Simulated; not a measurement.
# Sn4O4, r2SCAN: a self-consistent calculation at fixed positions

Program: an electronic-structure code (development build), plane waves with its own PAW datasets. The cell is strained, with displaced atoms. It was generated, and needn't be a real material.

## Input

Lengths are in Å, energies in eV and positions fractional. Keys for the starting density, mixing and convergence are left out.

```yaml
crystal:
  lattice:
    - [2.423514, 2.792463, 0.015176]
    - [2.456452, -2.821255, 0.00627]
    - [-0.047696, -0.017314, -10.872253]
  atoms:
    - { symbol: Sn, position: [0.019661, 0.016, 0.9803] }
    - { symbol: Sn, position: [0.040263, 0.95791, 0.494129] }
    - { symbol: Sn, position: [0.502146, 0.531558, 0.740535] }
    - { symbol: Sn, position: [0.568288, 0.450853, 0.234158] }
    - { symbol: O, position: [0.434359, 0.965474, 0.643006] }
    - { symbol: O, position: [0.627721, 0.099257, 0.121329] }
    - { symbol: O, position: [0.055623, 0.527549, 0.635303] }
    - { symbol: O, position: [0.911138, 0.445238, 0.123445] }
kpoints:
  mp_grid: { grid: [5, 5, 2], shift: [0.0, 0.5, 0.5] }
magnetization:
  spin_polarized: false
scf:
  occupations: { method: fermi_dirac }
  lower_state_search: "off"
hamiltonian:
  pseudopotentials: { kind: paw }
  xc: r2scan
basis:
  ecutwfc: 500
```

## Result

- Free energy: -26418.7823 eV per cell, -3302.3478 eV per atom (its zero depends on the PAW datasets)
- Energy extrapolated to zero smearing: -26418.7446 eV per cell
- Valence electrons: 80
- k-points at the start of the run: 25
- Spin: not polarised

Electrons near each atom are the smooth valence density's integral over a sphere (radii in Å: Sn 1.40, O 0.95). The spheres may overlap, only waves up to 11 Å⁻¹ are summed, and the values aren't ionic charges.

| Atom | Electrons |
|---|---|
| Sn 1 | 12.07 |
| Sn 2 | 12.04 |
| Sn 3 | 12.41 |
| Sn 4 | 13.14 |
| O 5 | 5.74 |
| O 6 | 5.86 |
| O 7 | 5.72 |
| O 8 | 5.90 |

Long-wave Fourier components of the smooth valence density, as its integral over the cell times exp(-iG·r), in electrons:

| h k l | d, Å | Re | Im |
|---|---|---|---|
| 0 0 1 | 10.872 | 1.30 | 2.10 |
| 0 0 2 | 5.436 | -1.77 | -21.6 |
| 0 1 0 | 3.704 | -0.48 | -2.04 |
| 1 0 0 | 3.661 | 1.24 | 2.90 |
| 0 0 3 | 3.624 | 0.46 | -0.18 |
| 0 1 -1 | 3.511 | 8.35 | -9.07 |
| 0 1 1 | 3.502 | -9.09 | -6.80 |
| 1 0 -1 | 3.479 | -10.4 | 8.66 |
| 1 0 1 | 3.461 | 10.5 | 7.40 |
| 0 1 -2 | 3.068 | 34.0 | -3.98 |
| 0 1 2 | 3.055 | 28.7 | 7.39 |
| 1 0 -2 | 3.049 | 28.4 | -9.74 |
| 1 0 2 | 3.025 | 34.8 | -1.61 |
| 1 -1 0 | 2.807 | 10.7 | -7.93 |

This state isn't known to be the ground state.
